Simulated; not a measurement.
# Y2As2O8, PBE: a self-consistent calculation at fixed positions

Program: an electronic-structure code (development build), plane waves with its own PAW datasets. The cell is a slab in vacuum. It was generated, and needn't be a real material.

## Input

Lengths are in Å, energies in eV and positions fractional. Keys for the starting density, mixing and convergence are left out.

```yaml
crystal:
  lattice:
    - [5.668694, 0.0, 0.0]
    - [0.779607, 9.067795, 0.0]
    - [0.0, 0.0, 19.89252847]
  atoms:
    - { symbol: "Y", position: [0.818511, 0.724959, 0.51436732] }
    - { symbol: "Y", position: [0.940158, 0.092981, 0.53955071] }
    - { symbol: As, position: [0.460629, 0.966148, 0.44250816] }
    - { symbol: As, position: [0.643501, 0.340598, 0.47905095] }
    - { symbol: O, position: [0.218692, 0.075922, 0.46548115] }
    - { symbol: O, position: [0.046119, 0.863725, 0.55749184] }
    - { symbol: O, position: [0.097453, 0.579051, 0.50588936] }
    - { symbol: O, position: [0.610137, 0.536194, 0.4713634] }
    - { symbol: O, position: [0.882036, 0.245402, 0.45368449] }
    - { symbol: O, position: [0.509111, 0.790085, 0.44593695] }
    - { symbol: O, position: [0.642819, 0.259517, 0.55426467] }
    - { symbol: O, position: [0.732029, 0.968644, 0.4859512] }
kpoints:
  mp_grid: { grid: [3, 2, 1], shift: [0.0, 0.0, 0.0] }
magnetization:
  spin_polarized: false
scf:
  occupations: { method: fermi_dirac }
hamiltonian:
  pseudopotentials: { kind: paw }
  xc: pbe
basis:
  ecutwfc: 420
```

## Result

- Free energy: -21944.2528 eV per cell, -1828.6877 eV per atom (its zero depends on the PAW datasets)
- Energy extrapolated to zero smearing: -21944.1386 eV per cell
- Valence electrons: 100
- k-points at the start of the run: 4
- Spin: not polarised

Electrons near each atom are the smooth valence density's integral over a sphere (radii in Å: Y 1.40, As 1.40, O 0.95). The spheres may overlap, only waves up to 11 Å⁻¹ are summed, and the values aren't ionic charges.

| Atom | Electrons |
|---|---|
| Y 1 | 9.32 |
| Y 2 | 9.36 |
| As 3 | 16.07 |
| As 4 | 16.00 |
| O 5 | 5.74 |
| O 6 | 5.60 |
| O 7 | 5.44 |
| O 8 | 5.57 |
| O 9 | 5.80 |
| O 10 | 5.82 |
| O 11 | 5.79 |
| O 12 | 5.82 |

Long-wave Fourier components of the smooth valence density, as its integral over the cell times exp(-iG·r), in electrons:

| h k l | d, Å | Re | Im |
|---|---|---|---|
| 0 0 1 | 19.892 | -95.9 | -5.93 |
| 0 0 2 | 9.946 | 84.2 | 11.1 |
| 0 1 0 | 9.068 | 17.8 | -3.49 |
| 0 1 1 | 8.251 | -16.0 | 1.39 |
| 0 1 -1 | 8.251 | -16.3 | 5.52 |
| 0 1 2 | 6.701 | 11.7 | 0.37 |
| 0 1 -2 | 6.701 | 11.8 | -7.00 |
| 0 0 3 | 6.631 | -67.1 | -15.1 |
| 1 0 0 | 5.648 | -7.77 | 24.7 |
| 1 0 1 | 5.433 | 6.35 | -14.4 |
| 1 0 -1 | 5.433 | 7.88 | -33.9 |
| 0 1 3 | 5.353 | -5.91 | -1.51 |
| 0 1 -3 | 5.353 | -4.97 | 7.56 |
| 1 1 0 | 4.990 | 10.6 | -5.95 |

This state isn't known to be the ground state.
